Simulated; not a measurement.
# PbHgBr2S2, r2SCAN: a self-consistent calculation at fixed positions

Program: an electronic-structure code (development build), plane waves with its own PAW datasets. The cell is a crystal's, with a point defect. It was generated, and needn't be a real material.

## Input

Lengths are in Å, energies in eV and positions fractional. Keys for the starting density, mixing and convergence are left out.

```yaml
crystal:
  lattice:
    - [6.341081, -0.00818, 0.020404]
    - [-0.005606, 4.348448, 0.011527]
    - [-0.177458, 0.0238, 8.852353]
  atoms:
    - { symbol: Pb, position: [0.035693, 0.236945, 0.208479] }
    - { symbol: Hg, position: [0.96098, 0.74284, 0.79903] }
    - { symbol: Br, position: [0.734301, 0.249949, 0.013636] }
    - { symbol: Br, position: [0.271505, 0.731615, 0.972796] }
    - { symbol: S, position: [0.34625, 0.237142, 0.363334] }
    - { symbol: S, position: [0.642563, 0.772481, 0.64401] }
kpoints:
  mp_grid: { grid: [3, 4, 2], shift: [0.0, 0.0, 0.5] }
magnetization:
  spin_polarized: false
scf:
  occupations: { method: fermi_dirac }
  lower_state_search: "off"
hamiltonian:
  pseudopotentials: { kind: paw }
  xc: r2scan
basis:
  ecutwfc: 500
```

## Result

- Free energy: -33144.4452 eV per cell, -5524.0742 eV per atom (its zero depends on the PAW datasets)
- Energy extrapolated to zero smearing: -33144.3614 eV per cell
- Valence electrons: 60
- k-points at the start of the run: 12
- Spin: not polarised

Electrons near each atom are the smooth valence density's integral over a sphere (radii in Å: Pb 1.40, Hg 1.40, Br 1.40, S 1.32). The spheres may overlap, only waves up to 11 Å⁻¹ are summed, and the values aren't ionic charges.

| Atom | Electrons |
|---|---|
| Pb 1 | 11.94 |
| Hg 2 | 18.56 |
| Br 3 | 6.05 |
| Br 4 | 6.07 |
| S 5 | 5.07 |
| S 6 | 4.99 |

Long-wave Fourier components of the smooth valence density, as its integral over the cell times exp(-iG·r), in electrons:

| h k l | d, Å | Re | Im |
|---|---|---|---|
| 0 0 1 | 8.853 | 14.4 | 6.35 |
| 1 0 0 | 6.340 | 21.0 | 1.44 |
| 1 0 -1 | 5.196 | 20.6 | -4.02 |
| 1 0 1 | 5.114 | -0.78 | 5.96 |
| 0 0 2 | 4.426 | -14.1 | 4.94 |
| 0 1 0 | 4.348 | 0.48 | 5.72 |
| 0 1 1 | 3.911 | -30.7 | 0.92 |
| 0 1 -1 | 3.895 | 28.7 | 3.45 |
| 1 0 -2 | 3.658 | -23.0 | -4.92 |
| 1 0 2 | 3.601 | -13.9 | 2.69 |
| 1 -1 0 | 3.590 | 3.01 | -4.66 |
| 1 1 0 | 3.582 | -3.60 | 5.19 |
| 1 -1 -1 | 3.343 | -24.9 | -1.40 |
| 1 1 -1 | 3.326 | 26.3 | 4.43 |

This state isn't known to be the ground state.
